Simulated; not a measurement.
# H2KGa2, PBE: a self-consistent calculation at fixed positions

Program: an electronic-structure code (development build), plane waves with its own PAW datasets. The cell is a known structure type with other elements put in, then strained and with its atoms displaced. It was generated, and needn't be a real material.

## Input

Lengths are in Å, energies in eV and positions fractional. Keys for the starting density, mixing and convergence are left out.

```yaml
crystal:
  lattice:
    - [2.239661, 3.876457, 0.000433]
    - [-2.236567, 3.87467, -8.5e-05]
    - [0.000561, 0.000217, 4.843607]
  atoms:
    - { symbol: H, position: [0.321333, 0.340167, 0.14048] }
    - { symbol: H, position: [0.6529, 0.676735, 0.855025] }
    - { symbol: K, position: [0.998508, 0.022361, 0.002033] }
    - { symbol: Ga, position: [0.307071, 0.3424, 0.469839] }
    - { symbol: Ga, position: [0.694848, 0.648176, 0.535418] }
kpoints:
  mp_grid: { grid: [5, 5, 4], shift: [0.5, 0.0, 0.5] }
magnetization:
  spin_polarized: false
scf:
  occupations: { method: fermi_dirac }
  lower_state_search: "off"
hamiltonian:
  pseudopotentials: { kind: paw }
  xc: pbe
basis:
  ecutwfc: 420
```

## Result

- Free energy: -9135.4918 eV per cell, -1827.0984 eV per atom (its zero depends on the PAW datasets)
- Energy extrapolated to zero smearing: -9135.4726 eV per cell
- Valence electrons: 37
- k-points at the start of the run: 50
- Spin: not polarised

Electrons near each atom are the smooth valence density's integral over a sphere (radii in Å: H 0.66, K 1.40, Ga 1.40). The spheres may overlap, only waves up to 11 Å⁻¹ are summed, and the values aren't ionic charges.

| Atom | Electrons |
|---|---|
| H 1 | 0.69 |
| H 2 | 0.70 |
| K 3 | 7.86 |
| Ga 4 | 12.16 |
| Ga 5 | 12.19 |

Long-wave Fourier components of the smooth valence density, as its integral over the cell times exp(-iG·r), in electrons:

| h k l | d, Å | Re | Im |
|---|---|---|---|
| 0 0 1 | 4.844 | -13.6 | 0.28 |
| 1 0 0 | 3.878 | -1.82 | 0.03 |
| 1 1 0 | 3.876 | -6.53 | -1.10 |
| 0 1 0 | 3.875 | -6.55 | -1.17 |
| 1 0 1 | 3.027 | 6.26 | -0.22 |
| 1 0 -1 | 3.027 | 15.2 | 0.25 |
| 1 1 1 | 3.026 | 18.8 | -0.61 |
| 0 1 -1 | 3.026 | 18.9 | -0.07 |
| 1 1 -1 | 3.026 | 10.7 | -0.33 |
| 0 1 1 | 3.026 | 10.7 | -0.62 |
| 0 0 2 | 2.422 | 18.3 | -0.59 |
| 2 1 0 | 2.239 | 19.2 | -0.06 |
| 1 -1 0 | 2.238 | 19.1 | 0.16 |
| 1 2 0 | 2.237 | 19.7 | -0.17 |

This state isn't known to be the ground state.
